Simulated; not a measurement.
# InLuPd2, RPBE: a self-consistent calculation at fixed positions

Program: an electronic-structure code (development build), plane waves with its own PAW datasets. The cell is a known structure type with other elements put in, at an estimated volume. It was generated, and needn't be a real material.

## Input

Lengths are in Å, energies in eV and positions fractional. Keys for the starting density, mixing and convergence are left out.

```yaml
crystal:
  lattice:
    - [0.0, 3.3433063, 3.3433063]
    - [3.3433063, 0.0, 3.3433063]
    - [3.3433063, 3.3433063, 0.0]
  atoms:
    - { symbol: In, position: [0.5, 0.5, 0.5] }
    - { symbol: Lu, position: [0.0, 0.0, 0.0] }
    - { symbol: Pd, position: [0.25, 0.25, 0.25] }
    - { symbol: Pd, position: [0.75, 0.75, 0.75] }
kpoints:
  mp_grid: { grid: [5, 5, 5], shift: [0.0, 0.0, 0.0] }
magnetization:
  spin_polarized: false
scf:
  occupations: { method: fermi_dirac }
  lower_state_search: "off"
hamiltonian:
  pseudopotentials: { kind: paw }
  xc: rpbe
basis:
  ecutwfc: 420
```

## Result

- Free energy: -34315.3137 eV per cell, -8578.8284 eV per atom (its zero depends on the PAW datasets)
- Energy extrapolated to zero smearing: -34315.2790 eV per cell
- Valence electrons: 74
- k-points at the start of the run: 10
- Spin: not polarised

Electrons near each atom are the smooth valence density's integral over a sphere (radii in Å: In 1.40, Lu 1.40, Pd 1.40). The spheres may overlap, only waves up to 11 Å⁻¹ are summed, and the values aren't ionic charges.

| Atom | Electrons |
|---|---|
| In 1 | 11.55 |
| Lu 2 | 22.93 |
| Pd 3 | 17.34 |
| Pd 4 | 17.34 |

Long-wave Fourier components of the smooth valence density, as its integral over the cell times exp(-iG·r), in electrons:

| h k l | d, Å | Re | Im |
|---|---|---|---|
| 0 0 1 | 3.861 | 10.3 | 0.00 |
| 0 1 0 | 3.861 | 10.3 | 0.00 |
| 1 0 0 | 3.861 | 10.3 | 0.00 |
| 1 1 1 | 3.861 | 10.3 | 0.00 |
| 0 1 1 | 3.343 | 1.20 | 0.00 |
| 1 0 1 | 3.343 | 1.20 | 0.00 |
| 1 1 0 | 3.343 | 1.20 | 0.00 |
| 0 1 -1 | 2.364 | 38.9 | 0.00 |
| 1 0 -1 | 2.364 | 38.9 | 0.00 |
| 1 1 2 | 2.364 | 38.9 | 0.00 |
| 1 2 1 | 2.364 | 38.9 | 0.00 |
| 1 -1 0 | 2.364 | 38.9 | 0.00 |
| 2 1 1 | 2.364 | 38.9 | 0.00 |
| 0 1 2 | 2.016 | 7.87 | 0.00 |

This state isn't known to be the ground state.
